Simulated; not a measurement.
# LaNi5, r2SCAN: a self-consistent calculation at fixed positions

Program: an electronic-structure code (development build), plane waves with its own PAW datasets. The cell matches entry 4031653 of the Crystallography Open Database, at 0.965 times its volume per atom.

## Input

Lengths are in Å, energies in eV and positions fractional. Keys for the starting density, mixing and convergence are left out.

```yaml
crystal:
  lattice:
    - [4.94884179, 0.0, 0.0]
    - [-2.4744209, 4.28582743, 0.0]
    - [0.0, 0.0, 3.93594985]
  atoms:
    - { symbol: La, position: [0.0, 0.0, 0.0] }
    - { symbol: Ni, position: [0.3333, 0.6667, 0.0] }
    - { symbol: Ni, position: [0.6666, 0.3333, 0.0] }
    - { symbol: Ni, position: [0.5, 0.0, 0.5] }
    - { symbol: Ni, position: [0.5, 0.5, 0.5] }
    - { symbol: Ni, position: [0.0, 0.5, 0.5] }
kpoints:
  mp_grid: { grid: [4, 4, 5], shift: [0.0, 0.0, 0.5] }
magnetization:
  spin_polarized: false
scf:
  occupations: { method: fermi_dirac }
  lower_state_search: "off"
hamiltonian:
  pseudopotentials: { kind: paw }
  xc: r2scan
basis:
  ecutwfc: 500
```

## Result

- Free energy: -35492.5359 eV per cell, -5915.4226 eV per atom (its zero depends on the PAW datasets)
- Energy extrapolated to zero smearing: -35492.4265 eV per cell
- Valence electrons: 101
- k-points at the start of the run: 21
- Spin: not polarised

Electrons near each atom are the smooth valence density's integral over a sphere (radii in Å: La 1.40, Ni 1.38). The spheres may overlap, only waves up to 11 Å⁻¹ are summed, and the values aren't ionic charges.

| Atom | Electrons |
|---|---|
| La 1 | 8.32 |
| Ni 2 | 17.95 |
| Ni 3 | 17.95 |
| Ni 4 | 17.93 |
| Ni 5 | 17.93 |
| Ni 6 | 17.93 |

Long-wave Fourier components of the smooth valence density, as its integral over the cell times exp(-iG·r), in electrons:

| h k l | d, Å | Re | Im |
|---|---|---|---|
| 0 1 0 | 4.286 | -24.7 | 0.00 |
| 1 0 0 | 4.286 | -24.7 | 0.00 |
| 1 -1 0 | 4.286 | -24.7 | 0.00 |
| 0 0 1 | 3.936 | -9.22 | 0.00 |
| 0 1 1 | 2.899 | 3.78 | 0.00 |
| 0 1 -1 | 2.899 | 3.78 | 0.00 |
| 1 0 1 | 2.899 | 3.77 | 0.00 |
| 1 0 -1 | 2.899 | 3.77 | 0.00 |
| 1 -1 1 | 2.899 | 3.77 | 0.00 |
| 1 -1 -1 | 2.899 | 3.77 | 0.00 |
| 1 -2 0 | 2.474 | 14.8 | 0.01 |
| 1 1 0 | 2.474 | 14.8 | 0.01 |
| 2 -1 0 | 2.474 | 14.8 | 0.02 |
| 0 2 0 | 2.143 | 23.8 | 0.00 |

This state isn't known to be the ground state.
